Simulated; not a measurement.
# S4Na2Cr2, PBE +U with spin-orbit coupling: a self-consistent calculation at fixed positions

Program: an electronic-structure code (development build), plane waves with its own PAW datasets. The cell matches entry 1539842 of the Crystallography Open Database, at 1.041 times its volume per atom.

## Input

Lengths are in Å, energies in eV and positions fractional. Keys for the starting density, mixing and convergence are left out.

```yaml
crystal:
  lattice:
    - [3.5571186, 2.05370394, 13.22179971]
    - [-1.7785593, 1.02685197, 6.61089985]
    - [0.0, -2.05370394, 6.61089985]
  atoms:
    - { symbol: S, position: [0.132, 0.264, 0.264] }
    - { symbol: S, position: [0.632, 0.264, 0.264] }
    - { symbol: S, position: [0.368, 0.736, 0.736] }
    - { symbol: S, position: [0.868, 0.736, 0.736] }
    - { symbol: Na, position: [0.25, 0.5, 0.5] }
    - { symbol: Na, position: [0.75, 0.5, 0.5] }
    - { symbol: Cr, position: [0.0, 0.0, 0.0], spin: 3, spin_axis: [1.0, 3.0e-05, 0.0] }
    - { symbol: Cr, position: [0.5, 0.0, 0.0], spin: 3, spin_axis: [-0.50003, 0.86601, 0.0] }
kpoints:
  mp_grid: { grid: [3, 6, 6], shift: [0.0, 0.5, 0.5] }
magnetization:
  noncollinear: true
  spin_orbit: true
scf:
  occupations: { method: fermi_dirac }
hamiltonian:
  pseudopotentials: { kind: paw_fr }
  xc: pbe
  hubbard:
    projectors: all-electron-ortho-atomic
    sites: [{ species: Cr, l: d, u_eff: 1.13 }]
basis:
  ecutwfc: 420
```

## Result

- Free energy: -13343.0978 eV per cell, -1667.8872 eV per atom (its zero depends on the PAW datasets)
- Energy extrapolated to zero smearing: -13343.0973 eV per cell
- Valence electrons: 70
- k-points at the start of the run: 54
- Spin: spinor wavefunctions
- Total spin moment of the cell: about (-5.5, 2.4, -0.1) μB

Electrons near each atom are the smooth valence density's integral over a sphere (radii in Å: S 1.32, Na 1.40, Cr 1.40). The spheres may overlap, only waves up to 11 Å⁻¹ are summed, and the values aren't ionic charges. The spin moments are the program's own, under a smooth weight round each atom that overlaps its neighbours', so an atom can show some of a neighbour's spin and they needn't add up to the total.

| Atom | Electrons | Spin moment (x, y, z), μB |
|---|---|---|
| S 1 | 5.40 | 0.02, -0.01, 0.00 |
| S 2 | 5.40 | 0.02, -0.01, 0.00 |
| S 3 | 5.40 | 0.02, -0.01, 0.00 |
| S 4 | 5.40 | 0.02, -0.01, 0.00 |
| Na 5 | 8.32 | 0.00, 0.00, 0.00 |
| Na 6 | 8.32 | 0.00, 0.00, 0.00 |
| Cr 7 | 13.20 | -2.54, 1.06, 0.00 |
| Cr 8 | 13.20 | -2.52, 1.12, -0.06 |

Eigenvalues of the Hubbard occupation matrices (spin and orbital together):

- Cr 7 3d: 0.07 0.07 0.07 0.28 0.28 0.48 0.48 0.99 0.99 0.99
- Cr 8 3d: 0.07 0.07 0.07 0.28 0.28 0.48 0.48 0.99 0.99 0.99

Long-wave Fourier components of the smooth valence density, as its integral over the cell times exp(-iG·r), in electrons:

| h k l | d, Å | Re | Im |
|---|---|---|---|
| 2 1 1 | 6.611 | 14.2 | 0.00 |
| 4 2 2 | 3.305 | 22.8 | 0.00 |
| 0 0 1 | 3.044 | 4.49 | 0.00 |
| 2 0 0 | 3.044 | 4.49 | 0.00 |
| 0 1 0 | 3.044 | 4.49 | 0.00 |
| 2 1 0 | 2.942 | 21.5 | 0.00 |
| 2 0 1 | 2.942 | 21.5 | 0.00 |
| 0 1 1 | 2.942 | 21.5 | 0.00 |
| 2 1 2 | 2.617 | 37.0 | 0.00 |
| 4 1 1 | 2.617 | 37.0 | 0.00 |
| 2 2 1 | 2.617 | 37.0 | 0.00 |
| 4 2 1 | 2.433 | 1.08 | 0.00 |
| 4 1 2 | 2.433 | 1.08 | 0.00 |
| 2 2 2 | 2.433 | 1.08 | 0.00 |

This state isn't known to be the ground state.
